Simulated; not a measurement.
# KAg2PS4, PBE: a self-consistent calculation at fixed positions

Program: an electronic-structure code (development build), plane waves with its own PAW datasets. The cell is disordered. It was generated, and needn't be a real material.

## Input

Lengths are in Å, energies in eV and positions fractional. Keys for the starting density, mixing and convergence are left out.

```yaml
crystal:
  lattice:
    - [5.596371, 0.553948, -0.773409]
    - [0.011694, 6.056198, -0.608845]
    - [-0.54715, -1.199914, 6.30948]
  atoms:
    - { symbol: K, position: [0.039681, 0.279193, 0.597555] }
    - { symbol: Ag, position: [0.620443, 0.082167, 0.816838] }
    - { symbol: Ag, position: [0.445578, 0.297572, 0.262275] }
    - { symbol: P, position: [0.813217, 0.866897, 0.161661] }
    - { symbol: S, position: [0.937419, 0.424618, 0.127026] }
    - { symbol: S, position: [0.717598, 0.706645, 0.461169] }
    - { symbol: S, position: [0.479733, 0.567045, 0.966829] }
    - { symbol: S, position: [0.279747, 0.820828, 0.289659] }
kpoints:
  mp_grid: { grid: [3, 3, 3], shift: [0.5, 0.5, 0.5] }
magnetization:
  spin_polarized: false
scf:
  occupations: { method: fermi_dirac }
  lower_state_search: "off"
hamiltonian:
  pseudopotentials: { kind: paw }
  xc: pbe
basis:
  ecutwfc: 420
```

## Result

- Free energy: -21079.4912 eV per cell, -2634.9364 eV per atom (its zero depends on the PAW datasets)
- Energy extrapolated to zero smearing: -21079.4059 eV per cell
- Valence electrons: 76
- k-points at the start of the run: 14
- Spin: not polarised

Electrons near each atom are the smooth valence density's integral over a sphere (radii in Å: K 1.40, Ag 1.40, P 1.39, S 1.32). The spheres may overlap, only waves up to 11 Å⁻¹ are summed, and the values aren't ionic charges.

| Atom | Electrons |
|---|---|
| K 1 | 7.84 |
| Ag 2 | 17.84 |
| Ag 3 | 17.80 |
| P 4 | 4.01 |
| S 5 | 5.04 |
| S 6 | 5.05 |
| S 7 | 5.04 |
| S 8 | 5.00 |

Long-wave Fourier components of the smooth valence density, as the integral over the cell of the density times exp(-iG·r), in electrons:

| h k l | d, Å | Re | Im |
|---|---|---|---|
| 0 0 1 | 6.039 | 3.78 | -8.78 |
| 0 1 0 | 5.830 | 2.90 | -20.1 |
| 1 0 0 | 5.511 | -21.4 | 8.51 |
| 0 1 -1 | 4.895 | 1.43 | -15.2 |
| 1 0 -1 | 4.587 | 4.96 | 0.97 |
| 1 1 -1 | 4.125 | 1.43 | 13.4 |
| 1 1 0 | 4.107 | -7.99 | 18.2 |
| 1 -1 0 | 3.910 | -3.11 | -0.27 |
| 0 1 1 | 3.728 | 2.37 | 14.0 |
| 1 0 1 | 3.697 | -20.2 | 9.02 |
| 1 -1 1 | 3.323 | -24.4 | -16.5 |
| 1 -1 -1 | 3.242 | 10.1 | 16.5 |
| 0 1 -2 | 3.031 | -7.25 | 6.08 |
| 0 0 2 | 3.020 | -17.8 | 6.07 |

This state isn't known to be the ground state.
